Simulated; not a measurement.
# Sr2ZnN2, BLYP: a self-consistent calculation at fixed positions

Program: an electronic-structure code (development build), plane waves with its own PAW datasets. The cell matches entry 1005019 of the Crystallography Open Database, at 0.983 times its volume per atom.

## Input

Lengths are in Å, energies in eV and positions fractional. Keys for the starting density, mixing and convergence are left out.

```yaml
crystal:
  lattice:
    - [0.0, 3.834783, 0.0]
    - [3.834783, 0.0, 0.0]
    - [1.917391, 1.917391, -6.430579]
  atoms:
    - { symbol: Sr, position: [0.3409, 0.3409, 0.3182] }
    - { symbol: Sr, position: [0.6591, 0.6591, 0.6818] }
    - { symbol: Zn, position: [0.0, 0.0, 0.0] }
    - { symbol: "N", position: [0.1449, 0.1449, 0.7102] }
    - { symbol: "N", position: [0.8551, 0.8551, 0.2898] }
kpoints:
  mp_grid: { grid: [5, 5, 3], shift: [0.0, 0.0, 0.0] }
magnetization:
  spin_polarized: false
scf:
  occupations: { method: methfessel_paxton, width: 0.0135 }
  lower_state_search: "off"
hamiltonian:
  pseudopotentials: { kind: paw }
  xc: blyp
basis:
  ecutwfc: 420
```

## Result

- Free energy: -11215.8988 eV per cell, -2243.1798 eV per atom (its zero depends on the PAW datasets)
- Energy extrapolated to zero smearing: -11215.8988 eV per cell
- Valence electrons: 42
- k-points at the start of the run: 24
- Spin: not polarised

Electrons near each atom are the smooth valence density's integral over a sphere (radii in Å: Sr 1.40, Zn 1.40, N 1.02). The spheres may overlap, only waves up to 11 Å⁻¹ are summed, and the values aren't ionic charges.

| Atom | Electrons |
|---|---|
| Sr 1 | 8.13 |
| Sr 2 | 8.13 |
| Zn 3 | 11.91 |
| N 4 | 4.78 |
| N 5 | 4.78 |

Long-wave Fourier components of the smooth valence density, as its integral over the cell times exp(-iG·r), in electrons:

| h k l | d, Å | Re | Im |
|---|---|---|---|
| 0 0 1 | 6.431 | 1.70 | 0.00 |
| 0 1 0 | 3.675 | 8.13 | 0.00 |
| 0 1 1 | 3.675 | 8.13 | 0.00 |
| 1 0 0 | 3.675 | 8.13 | 0.00 |
| 1 0 1 | 3.675 | 8.13 | 0.00 |
| 0 0 2 | 3.215 | -4.81 | 0.00 |
| 0 1 2 | 2.858 | 10.7 | 0.00 |
| 1 0 2 | 2.858 | 10.7 | 0.00 |
| 0 1 -1 | 2.858 | 10.7 | 0.00 |
| 1 0 -1 | 2.858 | 10.7 | 0.00 |
| 1 1 1 | 2.712 | 22.5 | 0.00 |
| 1 -1 0 | 2.712 | 22.5 | 0.00 |
| 1 1 0 | 2.499 | 2.97 | 0.00 |
| 1 1 2 | 2.499 | 2.97 | 0.00 |

This state isn't known to be the ground state.
